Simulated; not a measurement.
# Sn2NiNa6, r2SCAN: a self-consistent calculation at fixed positions

Program: an electronic-structure code (development build), plane waves with its own PAW datasets. The cell is disordered. It was generated, and needn't be a real material.

## Input

Lengths are in Å, energies in eV and positions fractional. Keys for the starting density, mixing and convergence are left out.

```yaml
crystal:
  lattice:
    - [7.69964, 1.294199, 0.606061]
    - [1.155453, 6.260084, 1.614365]
    - [0.760555, 0.506404, 5.669856]
  atoms:
    - { symbol: Sn, position: [0.609082, 0.658905, 0.544028] }
    - { symbol: Sn, position: [0.341357, 0.466386, 0.893842] }
    - { symbol: Ni, position: [0.461647, 0.938315, 0.846014] }
    - { symbol: Na, position: [0.274749, 0.00839, 0.328006] }
    - { symbol: Na, position: [0.063734, 0.167603, 0.813614] }
    - { symbol: Na, position: [0.063695, 0.698494, 0.253637] }
    - { symbol: Na, position: [0.670318, 0.073175, 0.104966] }
    - { symbol: Na, position: [0.865318, 0.310476, 0.314098] }
    - { symbol: Na, position: [0.879366, 0.714145, 0.801831] }
kpoints:
  mp_grid: { grid: [3, 3, 4], shift: [0.5, 0.5, 0.5] }
magnetization:
  spin_polarized: false
scf:
  occupations: { method: fermi_dirac }
  lower_state_search: "off"
hamiltonian:
  pseudopotentials: { kind: paw }
  xc: r2scan
basis:
  ecutwfc: 500
```

## Result

- Free energy: -26851.7711 eV per cell, -2983.5301 eV per atom (its zero depends on the PAW datasets)
- Energy extrapolated to zero smearing: -26851.6799 eV per cell
- Valence electrons: 100
- k-points at the start of the run: 18
- Spin: not polarised

Electrons near each atom are the smooth valence density's integral over a sphere (radii in Å: Sn 1.40, Ni 1.38, Na 1.40). The spheres may overlap, only waves up to 11 Å⁻¹ are summed, and the values aren't ionic charges.

| Atom | Electrons |
|---|---|
| Sn 1 | 12.23 |
| Sn 2 | 12.13 |
| Ni 3 | 17.14 |
| Na 4 | 8.29 |
| Na 5 | 8.28 |
| Na 6 | 8.27 |
| Na 7 | 8.30 |
| Na 8 | 8.29 |
| Na 9 | 8.29 |

Long-wave Fourier components of the smooth valence density, as its integral over the cell times exp(-iG·r), in electrons:

| h k l | d, Å | Re | Im |
|---|---|---|---|
| 1 0 0 | 7.290 | -11.7 | -2.17 |
| 0 1 0 | 5.873 | 9.22 | 10.9 |
| 1 1 0 | 5.432 | -14.0 | -12.8 |
| 0 0 1 | 5.346 | 12.1 | 11.6 |
| 1 1 1 | 4.762 | 1.11 | 7.77 |
| 0 1 1 | 4.715 | 0.94 | -7.47 |
| 1 0 1 | 4.563 | -0.89 | -24.0 |
| 1 0 -1 | 4.096 | -9.26 | 6.42 |
| 1 -1 0 | 4.025 | -7.32 | 4.48 |
| 2 0 0 | 3.645 | 9.91 | 6.30 |
| 2 1 0 | 3.617 | 10.5 | 5.56 |
| 2 1 1 | 3.517 | 1.44 | -7.56 |
| 0 1 -1 | 3.471 | 16.8 | -6.39 |
| 1 -1 -1 | 3.461 | 1.72 | -8.70 |

This state isn't known to be the ground state.
